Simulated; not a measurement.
# Pt4Zr4Ge4, PBEsol: a self-consistent calculation at fixed positions

Program: an electronic-structure code (development build), plane waves with its own PAW datasets. The cell is strained, with displaced atoms. It was generated, and needn't be a real material.

## Input

Lengths are in Å, energies in eV and positions fractional. Keys for the starting density, mixing and convergence are left out.

```yaml
crystal:
  lattice:
    - [6.807481, -0.089766, -0.075863]
    - [-0.053594, 4.050542, -0.146016]
    - [-0.087334, -0.281541, 7.583442]
  atoms:
    - { symbol: Pt, position: [0.152047, 0.238709, 0.0715] }
    - { symbol: Pt, position: [0.353173, 0.752954, 0.560408] }
    - { symbol: Pt, position: [0.63626, 0.251553, 0.437475] }
    - { symbol: Pt, position: [0.85491, 0.754389, 0.929253] }
    - { symbol: Zr, position: [0.028964, 0.256389, 0.67534] }
    - { symbol: Zr, position: [0.47719, 0.74277, 0.184523] }
    - { symbol: Zr, position: [0.52471, 0.259874, 0.816007] }
    - { symbol: Zr, position: [0.98453, 0.745073, 0.318041] }
    - { symbol: Ge, position: [0.242375, 0.237449, 0.372158] }
    - { symbol: Ge, position: [0.249341, 0.760954, 0.883489] }
    - { symbol: Ge, position: [0.75616, 0.260805, 0.113998] }
    - { symbol: Ge, position: [0.745326, 0.746721, 0.624531] }
kpoints:
  mp_grid: { grid: [3, 5, 3], shift: [0.0, 0.5, 0.0] }
magnetization:
  spin_polarized: false
scf:
  occupations: { method: fermi_dirac, width: 0.0575 }
  lower_state_search: "off"
hamiltonian:
  pseudopotentials: { kind: paw }
  xc: pbesol
basis:
  ecutwfc: 420
```

## Result

- Free energy: -83075.5612 eV per cell, -6922.9634 eV per atom (its zero depends on the PAW datasets)
- Energy extrapolated to zero smearing: -83075.5517 eV per cell
- Valence electrons: 176
- k-points at the start of the run: 23
- Spin: not polarised

Electrons near each atom are the smooth valence density's integral over a sphere (radii in Å: Pt 1.40, Zr 1.40, Ge 1.40). The spheres may overlap, only waves up to 11 Å⁻¹ are summed, and the values aren't ionic charges.

| Atom | Electrons |
|---|---|
| Pt 1 | 17.21 |
| Pt 2 | 17.15 |
| Pt 3 | 17.12 |
| Pt 4 | 17.17 |
| Zr 5 | 9.98 |
| Zr 6 | 10.00 |
| Zr 7 | 10.01 |
| Zr 8 | 10.03 |
| Ge 9 | 13.55 |
| Ge 10 | 13.38 |
| Ge 11 | 13.35 |
| Ge 12 | 13.43 |

Long-wave Fourier components of the smooth valence density, as the integral over the cell of the density times exp(-iG·r), in electrons:

| h k l | d, Å | Re | Im |
|---|---|---|---|
| 0 0 1 | 7.567 | -0.26 | -0.52 |
| 1 0 0 | 6.804 | -0.33 | -1.83 |
| 1 0 -1 | 5.121 | 21.7 | 1.26 |
| 1 0 1 | 5.000 | 15.5 | 0.10 |
| 0 1 0 | 4.041 | 0.70 | 0.07 |
| 0 0 2 | 3.783 | 17.9 | -0.14 |
| 0 1 -1 | 3.679 | 24.3 | 0.02 |
| 1 -1 0 | 3.518 | 1.44 | -3.21 |
| 0 1 1 | 3.461 | -23.1 | -0.12 |
| 1 1 0 | 3.433 | 0.43 | -3.18 |
| 2 0 0 | 3.402 | -27.5 | -2.18 |
| 1 0 -2 | 3.341 | -11.3 | 0.49 |
| 1 0 2 | 3.273 | 9.12 | 0.20 |
| 1 -1 1 | 3.255 | 4.16 | -1.10 |

This state isn't known to be the ground state.
